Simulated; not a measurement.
# Gd2Tm2Ti2, a composed functional: a self-consistent calculation at fixed positions

Program: an electronic-structure code (development build), plane waves with its own PAW datasets. The cell is a known structure type with other elements put in, at an estimated volume. It was generated, and needn't be a real material.

## Input

Lengths are in Å, energies in eV and positions fractional. Keys for the starting density, mixing and convergence are left out.

```yaml
crystal:
  lattice:
    - [0.0, 4.211862, 0.0]
    - [4.211862, 0.0, 0.0]
    - [2.105931, 2.105931, -7.994238]
  atoms:
    - { symbol: Gd, position: [0.331, 0.331, 0.338] }
    - { symbol: Gd, position: [0.669, 0.669, 0.662] }
    - { symbol: Tm, position: [0.14, 0.14, 0.72] }
    - { symbol: Tm, position: [0.86, 0.86, 0.28] }
    - { symbol: Ti, position: [0.5, 0.0, 0.0] }
    - { symbol: Ti, position: [0.0, 0.5, 0.0] }
kpoints:
  mp_grid: { grid: [5, 5, 3], shift: [0.0, 0.0, 0.0] }
magnetization:
  spin_polarized: false
scf:
  occupations: { method: fermi_dirac }
  lower_state_search: standard
hamiltonian:
  pseudopotentials: { kind: paw }
  xc: { exchange: r2scan, correlation: pbesol }
basis:
  ecutwfc: 500
```

## Result

- Free energy: -49578.7562 eV per cell, -8263.1260 eV per atom (its zero depends on the PAW datasets)
- Energy extrapolated to zero smearing: -49578.4119 eV per cell
- Valence electrons: 106
- k-points at the start of the run: 38 (the crystal's symmetry wasn't imposed)
- Spin: not polarised

Electrons near each atom are the smooth valence density's integral over a sphere (radii in Å: Gd 1.40, Tm 1.40, Ti 1.40). The spheres may overlap, only waves up to 11 Å⁻¹ are summed, and the values aren't ionic charges.

| Atom | Electrons |
|---|---|
| Gd 1 | 16.03 |
| Gd 2 | 16.03 |
| Tm 3 | 21.14 |
| Tm 4 | 21.14 |
| Ti 5 | 10.73 |
| Ti 6 | 10.73 |

Long-wave Fourier components of the smooth valence density, as its integral over the cell times exp(-iG·r), in electrons:

| h k l | d, Å | Re | Im |
|---|---|---|---|
| 0 0 1 | 7.994 | -3.17 | 0.00 |
| 0 1 0 | 4.073 | 10.6 | 0.00 |
| 0 1 1 | 4.073 | 10.6 | 0.00 |
| 1 0 0 | 4.073 | 10.6 | 0.00 |
| 1 0 1 | 4.073 | 10.6 | 0.00 |
| 0 0 2 | 3.997 | -27.7 | 0.00 |
| 0 1 2 | 3.304 | -6.35 | 0.00 |
| 0 1 -1 | 3.304 | -6.35 | 0.00 |
| 1 0 2 | 3.304 | -6.34 | 0.00 |
| 1 0 -1 | 3.304 | -6.34 | 0.00 |
| 1 1 1 | 2.978 | 37.8 | 0.00 |
| 1 -1 0 | 2.978 | 37.8 | 0.00 |
| 1 1 0 | 2.791 | -29.4 | 0.00 |
| 1 1 2 | 2.791 | -29.4 | 0.00 |

This state isn't known to be the ground state.
